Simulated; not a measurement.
# Cl6Se2Zn2, a composed functional: a self-consistent calculation at fixed positions

Program: an electronic-structure code (development build), plane waves with its own PAW datasets. The cell is a known structure type with other elements put in, then strained and with its atoms displaced. It was generated, and needn't be a real material.

## Input

Lengths are in Å, energies in eV and positions fractional. Keys for the starting density, mixing and convergence are left out.

```yaml
crystal:
  lattice:
    - [3.534284, 5.898326, -0.096464]
    - [-3.491993, 5.873909, -0.007708]
    - [-0.074045, -0.050175, 5.844892]
  atoms:
    - { symbol: Cl, position: [0.142875, 0.163759, 0.264489] }
    - { symbol: Cl, position: [0.866942, 0.298986, 0.75514] }
    - { symbol: Cl, position: [0.701701, 0.15141, 0.24087] }
    - { symbol: Cl, position: [0.827678, 0.853509, 0.749467] }
    - { symbol: Cl, position: [0.152882, 0.701828, 0.239737] }
    - { symbol: Cl, position: [0.302459, 0.839399, 0.740798] }
    - { symbol: Se, position: [0.691007, 0.653204, 0.225221] }
    - { symbol: Se, position: [0.336337, 0.3329, 0.763095] }
    - { symbol: Zn, position: [0.998085, 0.005698, 0.99286] }
    - { symbol: Zn, position: [0.005491, 0.002608, 0.499872] }
kpoints:
  mp_grid: { grid: [3, 3, 3], shift: [0.5, 0.0, 0.5] }
magnetization:
  spin_polarized: false
scf:
  occupations: { method: fermi_dirac }
  lower_state_search: "off"
hamiltonian:
  pseudopotentials: { kind: paw }
  xc: { exchange: { pbe: 0.54, slater: 0.46 }, correlation: pbesol }
basis:
  ecutwfc: 420
```

## Result

- Free energy: -23735.5442 eV per cell, -2373.5544 eV per atom (its zero depends on the PAW datasets)
- Energy extrapolated to zero smearing: -23735.3103 eV per cell
- Valence electrons: 98
- k-points at the start of the run: 14
- Spin: not polarised

Electrons near each atom are the smooth valence density's integral over a sphere (radii in Å: Cl 1.28, Se 1.40, Zn 1.40). The spheres may overlap, only waves up to 11 Å⁻¹ are summed, and the values aren't ionic charges.

| Atom | Electrons |
|---|---|
| Cl 1 | 6.19 |
| Cl 2 | 6.20 |
| Cl 3 | 6.16 |
| Cl 4 | 6.14 |
| Cl 5 | 6.16 |
| Cl 6 | 6.18 |
| Se 7 | 14.33 |
| Se 8 | 14.34 |
| Zn 9 | 11.70 |
| Zn 10 | 11.70 |

Long-wave Fourier components of the smooth valence density, as its integral over the cell times exp(-iG·r), in electrons:

| h k l | d, Å | Re | Im |
|---|---|---|---|
| 1 0 0 | 6.050 | 19.0 | 1.02 |
| 0 1 0 | 6.014 | 15.8 | -1.38 |
| 1 1 0 | 5.885 | 15.7 | -0.64 |
| 0 0 1 | 5.843 | 3.34 | 0.62 |
| 1 0 -1 | 4.269 | -17.4 | 4.10 |
| 0 1 1 | 4.218 | 12.4 | 2.07 |
| 1 1 -1 | 4.183 | 13.5 | -0.02 |
| 0 1 -1 | 4.164 | -16.4 | -0.92 |
| 1 0 1 | 4.140 | 14.8 | 0.18 |
| 1 1 1 | 4.111 | -15.8 | 1.02 |
| 1 -1 0 | 3.512 | 33.6 | -0.73 |
| 2 1 0 | 3.435 | 33.2 | -5.93 |
| 1 2 0 | 3.416 | 33.3 | -0.10 |
| 1 -1 -1 | 3.044 | 4.90 | -0.63 |

This state isn't known to be the ground state.
